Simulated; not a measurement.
# Au12Cd4, r2SCAN: a self-consistent calculation at fixed positions

Program: an electronic-structure code (development build), plane waves with its own PAW datasets. The cell is a known structure type with other elements put in, at an estimated volume, with no exact symmetry. It was generated, and needn't be a real material.

## Input

Lengths are in Å, energies in eV and positions fractional. Keys for the starting density, mixing and convergence are left out.

```yaml
crystal:
  lattice:
    - [0.00320656, 5.89680022, 0.00577379]
    - [8.81538965, -2.94362036, 0.00061862]
    - [-0.0023551, -0.00578267, -5.90837838]
  atoms:
    - { symbol: Au, position: [0.509643, 0.502604, 0.756505] }
    - { symbol: Au, position: [0.992071, 0.49811, 0.240519] }
    - { symbol: Au, position: [0.490083, 0.494436, 0.249891] }
    - { symbol: Au, position: [0.991877, 0.488598, 0.768161] }
    - { symbol: Cd, position: [0.348895, 0.719825, 0.007492] }
    - { symbol: Cd, position: [0.156018, 0.279523, 0.503375] }
    - { symbol: Cd, position: [0.626954, 0.268357, 0.98472] }
    - { symbol: Cd, position: [0.867975, 0.725874, 0.497135] }
    - { symbol: Au, position: [0.166024, 0.333378, 0.995766] }
    - { symbol: Au, position: [0.316811, 0.668662, 0.515835] }
    - { symbol: Au, position: [0.841134, 0.668455, 0.9963] }
    - { symbol: Au, position: [0.66015, 0.324262, 0.497304] }
    - { symbol: Au, position: [0.185748, 0.998203, 0.690398] }
    - { symbol: Au, position: [0.288766, 0.999886, 0.191243] }
    - { symbol: Au, position: [0.819463, 0.004723, 0.308601] }
    - { symbol: Au, position: [0.693609, 0.002765, 0.81964] }
kpoints:
  mp_grid: { grid: [3, 2, 3], shift: [0.0, 0.5, 0.5] }
magnetization:
  spin_polarized: false
scf:
  occupations: { method: gaussian, width: 0.0321 }
  lower_state_search: "off"
hamiltonian:
  pseudopotentials: { kind: paw }
  xc: r2scan
basis:
  ecutwfc: 500
```

## Result

- Free energy: -191030.7465 eV per cell, -11939.4217 eV per atom (its zero depends on the PAW datasets)
- Energy extrapolated to zero smearing: -191030.7437 eV per cell
- Valence electrons: 308
- k-points at the start of the run: 9
- Spin: not polarised

Electrons near each atom are the smooth valence density's integral over a sphere (radii in Å: Au 1.40, Cd 1.40). The spheres may overlap, only waves up to 11 Å⁻¹ are summed, and the values aren't ionic charges.

| Atom | Electrons |
|---|---|
| Au 1 | 18.25 |
| Au 2 | 18.26 |
| Au 3 | 18.20 |
| Au 4 | 18.33 |
| Cd 5 | 18.75 |
| Cd 6 | 18.77 |
| Cd 7 | 18.78 |
| Cd 8 | 18.73 |
| Au 9 | 18.22 |
| Au 10 | 18.04 |
| Au 11 | 18.16 |
| Au 12 | 18.07 |
| Au 13 | 17.69 |
| Au 14 | 17.69 |
| Au 15 | 17.69 |
| Au 16 | 17.68 |

Long-wave Fourier components of the smooth valence density, as the integral over the cell of the density times exp(-iG·r), in electrons:

| h k l | d, Å | Re | Im |
|---|---|---|---|
| 0 1 0 | 8.817 | -46.4 | -2.82 |
| 0 0 1 | 5.908 | 4.51 | 2.55 |
| 1 0 0 | 5.594 | 4.57 | -3.97 |
| 1 -1 0 | 5.591 | 0.79 | -4.73 |
| 0 1 -1 | 4.910 | -4.00 | 1.53 |
| 0 1 1 | 4.906 | -1.44 | -1.30 |
| 0 2 0 | 4.409 | 26.1 | 0.17 |
| 1 1 0 | 4.165 | 3.26 | 6.17 |
| 1 -2 0 | 4.161 | 1.52 | 1.21 |
| 1 0 -1 | 4.066 | -14.5 | 3.97 |
| 1 -1 -1 | 4.064 | -21.1 | 4.25 |
| 1 0 1 | 4.058 | -18.9 | -0.99 |
| 1 -1 1 | 4.058 | -21.9 | -0.58 |
| 0 2 -1 | 3.535 | 5.05 | 0.15 |

This state isn't known to be the ground state.
